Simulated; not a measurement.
# Fe4Cr4Os4, r2SCAN: a self-consistent calculation at fixed positions

Program: an electronic-structure code (development build), plane waves with its own PAW datasets. The cell is a known structure type with other elements put in, at an estimated volume. It was generated, and needn't be a real material.

## Input

Lengths are in Å, energies in eV and positions fractional. Keys for the starting density, mixing and convergence are left out.

```yaml
crystal:
  lattice:
    - [5.629491, 0.0, 0.0]
    - [0.0, 3.44448, 0.0]
    - [0.0, 0.0, 6.425707]
  atoms:
    - { symbol: Fe, position: [0.1448, 0.25, 0.5613] }
    - { symbol: Fe, position: [0.3552, 0.75, 0.0613] }
    - { symbol: Fe, position: [0.6448, 0.25, 0.9387] }
    - { symbol: Fe, position: [0.8552, 0.75, 0.4387] }
    - { symbol: Cr, position: [0.0272, 0.25, 0.1715] }
    - { symbol: Cr, position: [0.4728, 0.75, 0.6715] }
    - { symbol: Cr, position: [0.5272, 0.25, 0.3285] }
    - { symbol: Cr, position: [0.9728, 0.75, 0.8285] }
    - { symbol: Os, position: [0.7667, 0.25, 0.6237] }
    - { symbol: Os, position: [0.7333, 0.75, 0.1237] }
    - { symbol: Os, position: [0.2667, 0.25, 0.8763] }
    - { symbol: Os, position: [0.2333, 0.75, 0.3763] }
kpoints:
  mp_grid: { grid: [3, 5, 3], shift: [0.5, 0.0, 0.5] }
magnetization:
  spin_polarized: false
scf:
  occupations: { method: cold, width: 0.1749 }
  lower_state_search: "off"
hamiltonian:
  pseudopotentials: { kind: paw }
  xc: r2scan
basis:
  ecutwfc: 500
```

## Result

- Free energy: -77047.0064 eV per cell, -6420.5839 eV per atom (its zero depends on the PAW datasets)
- Energy extrapolated to zero smearing: -77047.0087 eV per cell
- Valence electrons: 184
- k-points at the start of the run: 12
- Spin: not polarised

Electrons near each atom are the smooth valence density's integral over a sphere (radii in Å: Fe 1.40, Cr 1.40, Os 1.40). The spheres may overlap, only waves up to 11 Å⁻¹ are summed, and the values aren't ionic charges.

| Atom | Electrons |
|---|---|
| Fe 1 | 18.02 |
| Fe 2 | 18.02 |
| Fe 3 | 18.02 |
| Fe 4 | 18.02 |
| Cr 5 | 14.50 |
| Cr 6 | 14.50 |
| Cr 7 | 14.50 |
| Cr 8 | 14.50 |
| Os 9 | 16.28 |
| Os 10 | 16.28 |
| Os 11 | 16.28 |
| Os 12 | 16.28 |

Long-wave Fourier components of the smooth valence density, as its integral over the cell times exp(-iG·r), in electrons:

| h k l | d, Å | Re | Im |
|---|---|---|---|
| 1 0 1 | 4.234 | -12.9 | 0.00 |
| 1 0 -1 | 4.234 | -12.9 | 0.00 |
| 0 0 2 | 3.213 | 13.3 | 0.00 |
| 0 1 1 | 3.036 | 9.87 | 0.00 |
| 0 1 -1 | 3.036 | -9.87 | 0.00 |
| 2 0 0 | 2.815 | -10.3 | 0.00 |
| 1 0 2 | 2.790 | 4.19 | 0.00 |
| 1 0 -2 | 2.790 | -4.19 | 0.00 |
| 1 1 1 | 2.672 | 5.84 | 0.00 |
| 1 1 -1 | 2.672 | 5.84 | 0.00 |
| 1 -1 1 | 2.672 | -5.84 | 0.00 |
| 1 -1 -1 | 2.672 | -5.84 | 0.00 |
| 2 0 1 | 2.578 | 0.81 | 0.00 |
| 2 0 -1 | 2.578 | -0.81 | 0.00 |

This state isn't known to be the ground state.
